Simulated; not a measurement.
# Yb8Sn6, a composed functional: a self-consistent calculation at fixed positions

Program: an electronic-structure code (development build), plane waves with its own PAW datasets. The cell is a known structure type with other elements put in, at an estimated volume. It was generated, and needn't be a real material.

## Input

Lengths are in Å, energies in eV and positions fractional. Keys for the starting density, mixing and convergence are left out.

```yaml
crystal:
  lattice:
    - [6.432426, 3.713763, 2.570492]
    - [-6.432426, 3.713763, 2.570492]
    - [0.0, -7.427526, 2.570492]
  atoms:
    - { symbol: Yb, position: [0.3819, 0.3819, 0.3819] }
    - { symbol: Yb, position: [0.8819, 0.8819, 0.8819] }
    - { symbol: Yb, position: [0.2477, 0.7446, 0.1094] }
    - { symbol: Yb, position: [0.1094, 0.2477, 0.7446] }
    - { symbol: Yb, position: [0.7446, 0.1094, 0.2477] }
    - { symbol: Yb, position: [0.6094, 0.2446, 0.7477] }
    - { symbol: Yb, position: [0.2446, 0.7477, 0.6094] }
    - { symbol: Yb, position: [0.7477, 0.6094, 0.2446] }
    - { symbol: Sn, position: [0.1223, 0.0006, 0.3631] }
    - { symbol: Sn, position: [0.3631, 0.1223, 0.0006] }
    - { symbol: Sn, position: [0.0006, 0.3631, 0.1223] }
    - { symbol: Sn, position: [0.8631, 0.5006, 0.6223] }
    - { symbol: Sn, position: [0.5006, 0.6223, 0.8631] }
    - { symbol: Sn, position: [0.6223, 0.8631, 0.5006] }
kpoints:
  mp_grid: { grid: [3, 3, 3], shift: [0.0, 0.0, 0.0] }
magnetization:
  spin_polarized: false
scf:
  occupations: { method: gaussian, width: 0.0236 }
  lower_state_search: "off"
hamiltonian:
  pseudopotentials: { kind: paw }
  xc: { exchange: slater, correlation: lyp }
basis:
  ecutwfc: 420
```

## Result

- Free energy: -142668.4253 eV per cell, -10190.6018 eV per atom (its zero depends on the PAW datasets)
- Energy extrapolated to zero smearing: -142668.4197 eV per cell
- Valence electrons: 276
- k-points at the start of the run: 6
- Spin: not polarised

Electrons near each atom are the smooth valence density's integral over a sphere (radii in Å: Yb 1.40, Sn 1.40). The spheres may overlap, only waves up to 11 Å⁻¹ are summed, and the values aren't ionic charges.

| Atom | Electrons |
|---|---|
| Yb 1 | 22.14 |
| Yb 2 | 22.14 |
| Yb 3 | 22.08 |
| Yb 4 | 22.08 |
| Yb 5 | 22.08 |
| Yb 6 | 22.08 |
| Yb 7 | 22.08 |
| Yb 8 | 22.08 |
| Sn 9 | 12.47 |
| Sn 10 | 12.47 |
| Sn 11 | 12.47 |
| Sn 12 | 12.47 |
| Sn 13 | 12.47 |
| Sn 14 | 12.47 |

Long-wave Fourier components of the smooth valence density, as its integral over the cell times exp(-iG·r), in electrons:

| h k l | d, Å | Re | Im |
|---|---|---|---|
| 0 1 -1 | 6.432 | 2.59 | 0.00 |
| 1 0 -1 | 6.432 | 2.59 | 0.00 |
| 1 -1 0 | 6.432 | 2.59 | 0.00 |
| 1 1 -2 | 3.714 | 23.1 | 8.11 |
| 1 -2 1 | 3.714 | 23.1 | 8.11 |
| 2 -1 -1 | 3.714 | 23.1 | -8.11 |
| 0 1 -2 | 3.696 | -9.51 | 23.1 |
| 0 2 -1 | 3.696 | 9.51 | 23.1 |
| 1 0 -2 | 3.696 | 9.51 | -23.1 |
| 1 -2 0 | 3.696 | -9.51 | 23.1 |
| 2 0 -1 | 3.696 | -9.51 | -23.1 |
| 2 -1 0 | 3.696 | 9.51 | 23.1 |
| 0 1 1 | 3.644 | 21.0 | 8.93 |
| 1 0 1 | 3.644 | 21.0 | 8.93 |

This state isn't known to be the ground state.
